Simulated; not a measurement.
# Rh4Ho2, a composed functional: a self-consistent calculation at fixed positions

Program: an electronic-structure code (development build), plane waves with its own PAW datasets. The cell is a known structure type with other elements put in, at an estimated volume. It was generated, and needn't be a real material.

## Input

Lengths are in Å, energies in eV and positions fractional. Keys for the starting density, mixing and convergence are left out.

```yaml
crystal:
  lattice:
    - [0.0, 3.712667, 3.712667]
    - [3.712667, 0.0, 3.712667]
    - [3.712667, 3.712667, 0.0]
  atoms:
    - { symbol: Rh, position: [0.625, 0.625, 0.625] }
    - { symbol: Rh, position: [0.125, 0.625, 0.625] }
    - { symbol: Rh, position: [0.625, 0.625, 0.125] }
    - { symbol: Rh, position: [0.625, 0.125, 0.625] }
    - { symbol: Ho, position: [0.0, 0.0, 0.0] }
    - { symbol: Ho, position: [0.25, 0.25, 0.25] }
kpoints:
  mp_grid: { grid: [4, 4, 4], shift: [0.0, 0.0, 0.0] }
magnetization:
  spin_polarized: false
scf:
  occupations: { method: fermi_dirac, width: 0.0314 }
  lower_state_search: "off"
hamiltonian:
  pseudopotentials: { kind: paw }
  xc: { exchange: { slater: 0.73, pbe: 0.27 }, correlation: pbesol }
basis:
  ecutwfc: 420
```

## Result

- Free energy: -47365.6058 eV per cell, -7894.2676 eV per atom (its zero depends on the PAW datasets)
- Energy extrapolated to zero smearing: -47365.4858 eV per cell
- Valence electrons: 110
- k-points at the start of the run: 8
- Spin: not polarised

Electrons near each atom are the smooth valence density's integral over a sphere (radii in Å: Rh 1.40, Ho 1.40). The spheres may overlap, only waves up to 11 Å⁻¹ are summed, and the values aren't ionic charges.

| Atom | Electrons |
|---|---|
| Rh 1 | 16.43 |
| Rh 2 | 16.43 |
| Rh 3 | 16.43 |
| Rh 4 | 16.43 |
| Ho 5 | 19.08 |
| Ho 6 | 19.08 |

Long-wave Fourier components of the smooth valence density, as its integral over the cell times exp(-iG·r), in electrons:

| h k l | d, Å | Re | Im |
|---|---|---|---|
| 0 1 0 | 4.287 | -2.44 | 2.44 |
| 1 0 0 | 4.287 | -2.44 | 2.44 |
| 0 0 1 | 4.287 | -2.44 | 2.44 |
| 1 1 1 | 4.287 | -2.44 | -2.44 |
| 0 1 -1 | 2.625 | 24.4 | 0.00 |
| 1 0 -1 | 2.625 | 24.4 | 0.00 |
| 1 2 1 | 2.625 | 24.4 | 0.00 |
| 1 -1 0 | 2.625 | 24.4 | 0.00 |
| 2 1 1 | 2.625 | 24.4 | 0.00 |
| 1 1 2 | 2.625 | 24.4 | 0.00 |
| 0 2 1 | 2.239 | 21.7 | 21.7 |
| 2 0 1 | 2.239 | 21.7 | 21.7 |
| 0 1 2 | 2.239 | 21.7 | 21.7 |
| 1 0 2 | 2.239 | 21.7 | 21.7 |

This state isn't known to be the ground state.
